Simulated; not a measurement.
# Zn4As2O10, PBE: a self-consistent calculation at fixed positions

Program: an electronic-structure code (development build), plane waves with its own PAW datasets. The cell is disordered. It was generated, and needn't be a real material.

## Input

Lengths are in Å, energies in eV and positions fractional. Keys for the starting density, mixing and convergence are left out.

```yaml
crystal:
  lattice:
    - [5.605789, -0.167535, -0.131985]
    - [1.9068, 5.703419, -0.51536]
    - [0.496396, 1.371964, 6.716668]
  atoms:
    - { symbol: Zn, position: [0.38667, 0.102011, 0.230135] }
    - { symbol: Zn, position: [0.723088, 0.675338, 0.41517] }
    - { symbol: Zn, position: [0.852984, 0.18748, 0.958343] }
    - { symbol: Zn, position: [0.466606, 0.552224, 0.110566] }
    - { symbol: As, position: [0.603002, 1.2e-05, 0.696057] }
    - { symbol: As, position: [0.882513, 0.189823, 0.374415] }
    - { symbol: O, position: [0.111879, 0.812112, 0.271511] }
    - { symbol: O, position: [0.766754, 0.798344, 0.052861] }
    - { symbol: O, position: [0.419153, 0.42471, 0.517842] }
    - { symbol: O, position: [0.039311, 0.808728, 0.567201] }
    - { symbol: O, position: [0.286505, 0.946052, 0.937696] }
    - { symbol: O, position: [0.975101, 0.467181, 0.705842] }
    - { symbol: O, position: [0.150755, 0.692964, 0.849694] }
    - { symbol: O, position: [0.078951, 0.448496, 0.062274] }
    - { symbol: O, position: [0.328502, 0.349217, 0.820279] }
    - { symbol: O, position: [0.521736, 0.591209, 0.748315] }
kpoints:
  mp_grid: { grid: [4, 3, 3], shift: [0.0, 0.0, 0.0] }
magnetization:
  spin_polarized: false
scf:
  occupations: { method: fermi_dirac }
  lower_state_search: "off"
hamiltonian:
  pseudopotentials: { kind: paw }
  xc: pbe
basis:
  ecutwfc: 420
```

## Result

- Free energy: -28624.6348 eV per cell, -1789.0397 eV per atom (its zero depends on the PAW datasets)
- Energy extrapolated to zero smearing: -28624.4216 eV per cell
- Valence electrons: 138
- k-points at the start of the run: 19
- Spin: not polarised

Electrons near each atom are the smooth valence density's integral over a sphere (radii in Å: Zn 1.40, As 1.40, O 0.95). The spheres may overlap, only waves up to 11 Å⁻¹ are summed, and the values aren't ionic charges.

| Atom | Electrons |
|---|---|
| Zn 1 | 10.73 |
| Zn 2 | 10.76 |
| Zn 3 | 10.74 |
| Zn 4 | 10.75 |
| As 5 | 13.38 |
| As 6 | 13.49 |
| O 7 | 5.27 |
| O 8 | 5.28 |
| O 9 | 5.23 |
| O 10 | 5.24 |
| O 11 | 5.31 |
| O 12 | 5.22 |
| O 13 | 5.15 |
| O 14 | 5.26 |
| O 15 | 5.20 |
| O 16 | 5.23 |

Long-wave Fourier components of the smooth valence density, as its integral over the cell times exp(-iG·r), in electrons:

| h k l | d, Å | Re | Im |
|---|---|---|---|
| 0 0 1 | 6.817 | 5.24 | -1.21 |
| 0 1 0 | 5.735 | 1.20 | 0.29 |
| 1 0 0 | 5.370 | -4.82 | 8.39 |
| 0 1 1 | 4.675 | -6.13 | -5.72 |
| 1 1 0 | 4.639 | 3.67 | 4.15 |
| 1 0 1 | 4.231 | -1.53 | -17.5 |
| 1 0 -1 | 4.205 | -2.00 | -9.38 |
| 0 1 -1 | 4.149 | 0.87 | -1.02 |
| 1 1 1 | 4.034 | -8.33 | -8.69 |
| 1 1 -1 | 3.663 | 17.0 | 3.51 |
| 1 -1 0 | 3.457 | -0.19 | 10.4 |
| 0 0 2 | 3.408 | -2.79 | 4.40 |
| 1 -1 -1 | 3.172 | 3.19 | 19.2 |
| 0 1 2 | 3.099 | -0.17 | 8.00 |

This state isn't known to be the ground state.
